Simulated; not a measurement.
# Pb2NiTeO6, r2SCAN: a self-consistent calculation at fixed positions

Program: an electronic-structure code (development build), plane waves with its own PAW datasets. The cell is a known structure type with other elements put in, at an estimated volume. It was generated, and needn't be a real material.

## Input

Lengths are in Å, energies in eV and positions fractional. Keys for the starting density, mixing and convergence are left out.

```yaml
crystal:
  lattice:
    - [-2.795311, 2.795311, 3.951979]
    - [2.795311, -2.795311, 3.951979]
    - [2.795311, 2.795311, -3.951979]
  atoms:
    - { symbol: Pb, position: [0.25, 0.75, 0.5] }
    - { symbol: Pb, position: [0.75, 0.25, 0.5] }
    - { symbol: Ni, position: [0.0, 0.0, 0.0] }
    - { symbol: Te, position: [0.5, 0.5, 0.0] }
    - { symbol: O, position: [0.26145, 0.26145, 0.5229] }
    - { symbol: O, position: [0.26145, 0.73855, 0.0] }
    - { symbol: O, position: [0.73855, 0.73855, 0.4771] }
    - { symbol: O, position: [0.73855, 0.26145, 0.0] }
    - { symbol: O, position: [0.2596, 0.2596, 0.0] }
    - { symbol: O, position: [0.7404, 0.7404, 0.0] }
kpoints:
  mp_grid: { grid: [4, 4, 5], shift: [0.5, 0.5, 0.0] }
magnetization:
  spin_polarized: false
scf:
  occupations: { method: fermi_dirac }
  lower_state_search: "off"
hamiltonian:
  pseudopotentials: { kind: paw }
  xc: r2scan
basis:
  ecutwfc: 500
```

## Result

- Free energy: -40088.1288 eV per cell, -4008.8129 eV per atom (its zero depends on the PAW datasets)
- Energy extrapolated to zero smearing: -40088.0747 eV per cell
- Valence electrons: 98
- k-points at the start of the run: 26
- Spin: not polarised

Electrons near each atom are the smooth valence density's integral over a sphere (radii in Å: Pb 1.40, Ni 1.38, Te 1.40, O 0.95). The spheres may overlap, only waves up to 11 Å⁻¹ are summed, and the values aren't ionic charges.

| Atom | Electrons |
|---|---|
| Pb 1 | 11.75 |
| Pb 2 | 11.75 |
| Ni 3 | 17.58 |
| Te 4 | 15.70 |
| O 5 | 5.79 |
| O 6 | 5.79 |
| O 7 | 5.79 |
| O 8 | 5.79 |
| O 9 | 5.78 |
| O 10 | 5.78 |

Long-wave Fourier components of the smooth valence density, as the integral over the cell of the density times exp(-iG·r), in electrons:

| h k l | d, Å | Re | Im |
|---|---|---|---|
| 1 0 -1 | 4.564 | 1.41 | 0.00 |
| 0 1 0 | 4.564 | 1.41 | 0.00 |
| 0 1 -1 | 4.564 | 1.41 | 0.00 |
| 1 0 0 | 4.564 | 1.41 | 0.00 |
| 1 -1 0 | 3.953 | 17.7 | 0.00 |
| 0 0 1 | 3.953 | 17.7 | 0.00 |
| 1 1 -1 | 3.952 | 17.7 | 0.00 |
| 1 -1 -1 | 2.795 | 26.9 | 0.00 |
| 1 -1 1 | 2.795 | 26.9 | 0.00 |
| 0 2 -1 | 2.795 | 26.9 | 0.00 |
| 1 1 0 | 2.795 | 26.9 | 0.00 |
| 1 1 -2 | 2.795 | 26.9 | 0.00 |
| 2 0 -1 | 2.795 | 26.9 | 0.00 |
| 2 -1 0 | 2.384 | 5.16 | 0.00 |

This state isn't known to be the ground state. Spin polarisation was switched off, and a magnetic state may lie much lower.
